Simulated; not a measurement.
# H2Lu, revPBE: a self-consistent calculation at fixed positions

Program: an electronic-structure code (development build), plane waves with its own PAW datasets. The cell is a known structure type with other elements put in, then strained and with its atoms displaced. It was generated, and needn't be a real material.

## Input

Lengths are in Å, energies in eV and positions fractional. Keys for the starting density, mixing and convergence are left out.

```yaml
crystal:
  lattice:
    - [-0.001232, 2.521584, 2.522195]
    - [2.6127, 0.04135, 2.479613]
    - [2.69771, 2.564012, -0.04366]
  atoms:
    - { symbol: H, position: [0.301067, 0.230433, 0.227583] }
    - { symbol: H, position: [0.696064, 0.851112, 0.642139] }
    - { symbol: Lu, position: [0.947853, 0.916922, 0.067067] }
kpoints:
  mp_grid: { grid: [6, 6, 6], shift: [0.0, 0.0, 0.0] }
magnetization:
  spin_polarized: false
scf:
  occupations: { method: methfessel_paxton, width: 0.1935 }
  lower_state_search: "off"
hamiltonian:
  pseudopotentials: { kind: paw }
  xc: revpbe
basis:
  ecutwfc: 420
```

## Result

- Free energy: -14773.9627 eV per cell, -4924.6542 eV per atom (its zero depends on the PAW datasets)
- Energy extrapolated to zero smearing: -14773.9623 eV per cell
- Valence electrons: 27
- k-points at the start of the run: 112
- Spin: not polarised

Electrons near each atom are the smooth valence density's integral over a sphere (radii in Å: H 0.66, Lu 1.40). The spheres may overlap, only waves up to 11 Å⁻¹ are summed, and the values aren't ionic charges.

| Atom | Electrons |
|---|---|
| H 1 | 0.72 |
| H 2 | 0.72 |
| Lu 3 | 22.99 |

Long-wave Fourier components of the smooth valence density, as its integral over the cell times exp(-iG·r), in electrons:

| h k l | d, Å | Re | Im |
|---|---|---|---|
| 0 0 1 | 3.025 | 15.3 | -7.20 |
| 1 0 0 | 2.961 | 15.6 | 5.47 |
| 1 1 1 | 2.959 | 15.8 | 7.13 |
| 0 1 0 | 2.898 | 15.1 | 8.25 |
| 0 1 1 | 2.654 | 14.5 | 1.37 |
| 1 1 0 | 2.522 | 8.90 | 11.9 |
| 1 0 1 | 2.521 | 14.3 | -1.89 |
| 1 0 -1 | 1.859 | 9.33 | 7.53 |
| 1 1 2 | 1.858 | 12.3 | 0.53 |
| 1 -1 0 | 1.799 | 11.6 | -2.01 |
| 1 2 1 | 1.798 | 7.33 | 9.06 |
| 2 1 1 | 1.783 | 8.76 | 7.71 |
| 0 1 -1 | 1.783 | 7.04 | 8.53 |
| 0 1 2 | 1.615 | 9.25 | -2.96 |

This state isn't known to be the ground state.
